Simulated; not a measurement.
# H4I6O2K2, PBEsol: a self-consistent calculation at fixed positions

Program: an electronic-structure code (development build), plane waves with its own PAW datasets. The cell is a known structure type with other elements put in, at an estimated volume, with no exact symmetry. It was generated, and needn't be a real material.

## Input

Lengths are in Å, energies in eV and positions fractional. Keys for the starting density, mixing and convergence are left out.

```yaml
crystal:
  lattice:
    - [4.6597311, 0.00836452, -0.03477932]
    - [0.01815353, 10.25335519, -0.09798838]
    - [0.2534688, -0.08375346, 8.55476727]
  atoms:
    - { symbol: H, position: [0.39826, 0.797383, 0.380818] }
    - { symbol: H, position: [0.872001, 0.199388, 0.873792] }
    - { symbol: H, position: [0.348502, 0.651567, 0.335118] }
    - { symbol: H, position: [0.876382, 0.353285, 0.839094] }
    - { symbol: I, position: [0.391208, 0.036026, 0.000778] }
    - { symbol: I, position: [0.897987, 0.975601, 0.499851] }
    - { symbol: O, position: [0.395164, 0.724927, 0.298752] }
    - { symbol: O, position: [0.912048, 0.268113, 0.795295] }
    - { symbol: I, position: [0.918489, 0.443401, 0.407541] }
    - { symbol: I, position: [0.419913, 0.552537, 0.907903] }
    - { symbol: K, position: [0.907641, 0.759933, 0.118034] }
    - { symbol: K, position: [0.381829, 0.232538, 0.619782] }
    - { symbol: I, position: [0.164838, 0.249173, 0.200841] }
    - { symbol: I, position: [0.671242, 0.756162, 0.704844] }
kpoints:
  mp_grid: { grid: [4, 2, 2], shift: [0.5, 0.5, 0.0] }
magnetization:
  spin_polarized: false
scf:
  occupations: { method: fermi_dirac }
  lower_state_search: "off"
hamiltonian:
  pseudopotentials: { kind: paw }
  xc: pbesol
basis:
  ecutwfc: 420
```

## Result

- Free energy: -48816.4500 eV per cell, -3486.8893 eV per atom (its zero depends on the PAW datasets)
- Energy extrapolated to zero smearing: -48816.4496 eV per cell
- Valence electrons: 136
- k-points at the start of the run: 8
- Spin: not polarised

Electrons near each atom are the smooth valence density's integral over a sphere (radii in Å: H 0.66, I 1.40, O 0.95, K 1.40). The spheres may overlap, only waves up to 11 Å⁻¹ are summed, and the values aren't ionic charges.

| Atom | Electrons |
|---|---|
| H 1 | 0.92 |
| H 2 | 0.96 |
| H 3 | 1.42 |
| H 4 | 1.07 |
| I 5 | 15.06 |
| I 6 | 15.04 |
| O 7 | 6.06 |
| O 8 | 5.96 |
| I 9 | 15.07 |
| I 10 | 15.04 |
| K 11 | 7.81 |
| K 12 | 7.82 |
| I 13 | 15.00 |
| I 14 | 14.96 |

Long-wave Fourier components of the smooth valence density, as its integral over the cell times exp(-iG·r), in electrons:

| h k l | d, Å | Re | Im |
|---|---|---|---|
| 0 1 0 | 10.252 | 1.33 | -1.55 |
| 0 0 1 | 8.555 | 0.32 | 0.11 |
| 0 1 -1 | 6.632 | 10.2 | -0.75 |
| 0 1 1 | 6.507 | -11.4 | 0.96 |
| 0 2 0 | 5.126 | -6.39 | -1.56 |
| 1 0 0 | 4.659 | 1.76 | -1.42 |
| 0 2 -1 | 4.435 | -6.87 | -21.3 |
| 0 2 1 | 4.360 | 5.46 | -21.1 |
| 0 0 2 | 4.278 | 6.32 | 4.67 |
| 1 1 0 | 4.248 | -20.8 | -16.4 |
| 1 -1 0 | 4.235 | 21.4 | 16.4 |
| 1 0 1 | 4.130 | -39.8 | -44.5 |
| 1 0 -1 | 4.054 | -7.82 | -2.71 |
| 0 1 -2 | 3.975 | 16.5 | 22.8 |

This state isn't known to be the ground state.
